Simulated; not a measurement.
# SIr, ωPBEh: a self-consistent calculation at fixed positions

Program: an electronic-structure code (development build), plane waves with its own PAW datasets. The cell is a known structure type with other elements put in, at an estimated volume. It was generated, and needn't be a real material.

## Input

Lengths are in Å, energies in eV and positions fractional. Keys for the starting density, mixing and convergence are left out.

```yaml
crystal:
  lattice:
    - [0.0, 2.526306, 2.526306]
    - [2.526306, 0.0, 2.526306]
    - [2.526306, 2.526306, 0.0]
  atoms:
    - { symbol: S, position: [0.5, 0.5, 0.5], spin: 0.0 }
    - { symbol: Ir, position: [0.0, 0.0, 0.0], spin: 1.0 }
kpoints:
  mp_grid: { grid: [4, 4, 4], shift: [0, 0, 0] }
magnetization:
  spin_polarized: true
scf:
  occupations: { method: fermi_dirac }
hamiltonian:
  pseudopotentials: { kind: paw }
  xc: wpbeh
basis:
  ecutwfc: 420
```

## Result

The hybrid ran on the mesh above. Its free energy and density were then corrected to a 6×6×6 mesh, by adding the change that a PBE run showed between the two meshes.

- Free energy: -12828.4806 eV per cell, -6414.2403 eV per atom (its zero depends on the PAW datasets)
- Valence electrons: 23
- k-points at the start of the run: 8
- Spin: collinear, with every site's spin moment under 0.01 μB

Electrons near each atom are the smooth valence density's integral over a sphere (radii in Å: S 1.32, Ir 1.40). The spheres may overlap, only waves up to 11 Å⁻¹ are summed, and the values aren't ionic charges.

| Atom | Electrons |
|---|---|
| S 1 | 5.51 |
| Ir 2 | 15.90 |

Long-wave Fourier components of the smooth valence density, as its integral over the cell times exp(-iG·r), in electrons:

| h k l | d, Å | Re | Im |
|---|---|---|---|
| 1 1 1 | 2.917 | 7.27 | 0.00 |
| 0 0 1 | 2.917 | 7.27 | 0.00 |
| 0 1 0 | 2.917 | 7.27 | 0.00 |
| 1 0 0 | 2.917 | 7.27 | 0.00 |
| 0 1 1 | 2.526 | 9.96 | 0.00 |
| 1 0 1 | 2.526 | 9.96 | 0.00 |
| 1 1 0 | 2.526 | 9.96 | 0.00 |
| 1 1 2 | 1.786 | 4.97 | 0.00 |
| 1 2 1 | 1.786 | 4.97 | 0.00 |
| 1 -1 0 | 1.786 | 4.97 | 0.00 |
| 2 1 1 | 1.786 | 4.97 | 0.00 |
| 0 1 -1 | 1.786 | 4.97 | 0.00 |
| 1 0 -1 | 1.786 | 4.97 | 0.00 |
| 1 -1 1 | 1.523 | 3.02 | 0.00 |

This state isn't known to be the ground state.
